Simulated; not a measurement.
# Pt4Sr2Hg8, a composed functional: a self-consistent calculation at fixed positions

Program: an electronic-structure code (development build), plane waves with its own PAW datasets. The cell is a known structure type with other elements put in, at an estimated volume. It was generated, and needn't be a real material.

## Input

Lengths are in Å, energies in eV and positions fractional. Keys for the starting density, mixing and convergence are left out.

```yaml
crystal:
  lattice:
    - [8.385564, 0.0, 0.0]
    - [0.0, 8.385564, 0.0]
    - [0.0, 0.0, 4.563641]
  atoms:
    - { symbol: Pt, position: [0.27937, 0.27937, 0.0] }
    - { symbol: Pt, position: [0.22063, 0.77937, 0.5] }
    - { symbol: Pt, position: [0.72063, 0.72063, 0.0] }
    - { symbol: Pt, position: [0.77937, 0.22063, 0.5] }
    - { symbol: Sr, position: [0.0, 0.0, 0.0] }
    - { symbol: Sr, position: [0.5, 0.5, 0.5] }
    - { symbol: Hg, position: [0.84397, 0.40724, 0.0] }
    - { symbol: Hg, position: [0.09276, 0.34397, 0.5] }
    - { symbol: Hg, position: [0.15603, 0.59276, 0.0] }
    - { symbol: Hg, position: [0.90724, 0.65603, 0.5] }
    - { symbol: Hg, position: [0.34397, 0.09276, 0.5] }
    - { symbol: Hg, position: [0.59276, 0.15603, 0.0] }
    - { symbol: Hg, position: [0.65603, 0.90724, 0.5] }
    - { symbol: Hg, position: [0.40724, 0.84397, 0.0] }
kpoints:
  mp_grid: { grid: [2, 2, 4], shift: [0.5, 0.5, 0.0] }
magnetization:
  spin_polarized: false
scf:
  occupations: { method: fermi_dirac }
  lower_state_search: "off"
hamiltonian:
  pseudopotentials: { kind: paw }
  xc: { exchange: { b88: 0.74, slater: 0.26 }, correlation: lda }
basis:
  ecutwfc: 420
```

## Result

- Free energy: -168027.0406 eV per cell, -12001.9315 eV per atom (its zero depends on the PAW datasets)
- Energy extrapolated to zero smearing: -168026.9625 eV per cell
- Valence electrons: 252
- k-points at the start of the run: 3
- Spin: not polarised

Electrons near each atom are the smooth valence density's integral over a sphere (radii in Å: Pt 1.40, Sr 1.40, Hg 1.40). The spheres may overlap, only waves up to 11 Å⁻¹ are summed, and the values aren't ionic charges.

| Atom | Electrons |
|---|---|
| Pt 1 | 16.97 |
| Pt 2 | 16.97 |
| Pt 3 | 16.97 |
| Pt 4 | 16.97 |
| Sr 5 | 7.98 |
| Sr 6 | 7.98 |
| Hg 7 | 18.66 |
| Hg 8 | 18.66 |
| Hg 9 | 18.66 |
| Hg 10 | 18.66 |
| Hg 11 | 18.66 |
| Hg 12 | 18.66 |
| Hg 13 | 18.66 |
| Hg 14 | 18.66 |

Long-wave Fourier components of the smooth valence density, as its integral over the cell times exp(-iG·r), in electrons:

| h k l | d, Å | Re | Im |
|---|---|---|---|
| 1 1 0 | 5.929 | -47.5 | 0.00 |
| 1 -1 0 | 5.929 | -47.5 | 0.00 |
| 0 2 0 | 4.193 | -38.3 | 0.00 |
| 2 0 0 | 4.193 | -38.3 | 0.00 |
| 0 1 1 | 4.008 | -14.6 | 0.00 |
| 0 1 -1 | 4.008 | -14.6 | 0.00 |
| 1 0 1 | 4.008 | -14.6 | 0.00 |
| 1 0 -1 | 4.008 | -14.6 | 0.00 |
| 1 2 0 | 3.750 | 3.59 | 0.00 |
| 1 -2 0 | 3.750 | -3.59 | 0.00 |
| 2 1 0 | 3.750 | 3.59 | 0.00 |
| 2 -1 0 | 3.750 | -3.59 | 0.00 |
| 1 1 1 | 3.616 | 3.29 | 0.00 |
| 1 1 -1 | 3.616 | 3.29 | 0.00 |

This state isn't known to be the ground state.
